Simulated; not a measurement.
# Se3, LDA: a self-consistent calculation at fixed positions

Program: an electronic-structure code (development build), plane waves with its own PAW datasets. The cell is a known structure type with other elements put in, at an estimated volume, with no exact symmetry. It was generated, and needn't be a real material.

## Input

Lengths are in Å, energies in eV and positions fractional. Keys for the starting density, mixing and convergence are left out.

```yaml
crystal:
  lattice:
    - [-0.02794743, 4.22959526, 0.00572782]
    - [3.72454467, -2.13974984, -0.00818876]
    - [-0.10934383, -0.00401068, -3.48589284]
  atoms:
    - { symbol: Se, position: [0.352302, 0.66359, 0.351552] }
    - { symbol: Se, position: [0.700067, 0.35389, 0.688229] }
    - { symbol: Se, position: [0.980116, 0.004421, 0.010893] }
kpoints:
  mp_grid: { grid: [5, 5, 5], shift: [0.0, 0.5, 0.5] }
magnetization:
  spin_polarized: false
scf:
  occupations: { method: fermi_dirac, width: 0.0146 }
  lower_state_search: "off"
hamiltonian:
  pseudopotentials: { kind: paw }
  xc: lda
basis:
  ecutwfc: 420
```

## Result

- Free energy: -16149.0218 eV per cell, -5383.0073 eV per atom (its zero depends on the PAW datasets)
- Energy extrapolated to zero smearing: -16149.0210 eV per cell
- Valence electrons: 48
- k-points at the start of the run: 63
- Spin: not polarised

Electrons near each atom are the smooth valence density's integral over a sphere (radii in Å: Se 1.40). The spheres may overlap, only waves up to 11 Å⁻¹ are summed, and the values aren't ionic charges.

| Atom | Electrons |
|---|---|
| Se 1 | 14.96 |
| Se 2 | 14.96 |
| Se 3 | 14.98 |

Long-wave Fourier components of the smooth valence density, as its integral over the cell times exp(-iG·r), in electrons:

| h k l | d, Å | Re | Im |
|---|---|---|---|
| 0 1 0 | 3.709 | -1.50 | 0.41 |
| 1 -1 0 | 3.695 | 0.54 | 3.10 |
| 1 0 0 | 3.653 | 1.01 | 3.31 |
| 0 0 1 | 3.486 | 0.28 | 0.63 |
| 0 1 -1 | 2.579 | 1.10 | -0.21 |
| 1 -1 1 | 2.552 | 28.4 | -3.67 |
| 1 0 -1 | 2.544 | 28.7 | 1.09 |
| 1 -1 -1 | 2.520 | -0.88 | 1.92 |
| 0 1 1 | 2.503 | 28.1 | -4.30 |
| 1 0 1 | 2.501 | -0.49 | 3.49 |
| 1 -2 0 | 2.147 | 24.8 | 0.59 |
| 1 1 0 | 2.122 | 24.3 | -2.77 |
| 2 -1 0 | 2.115 | 23.8 | -2.20 |
| 0 2 0 | 1.854 | 1.97 | 0.19 |

This state isn't known to be the ground state.
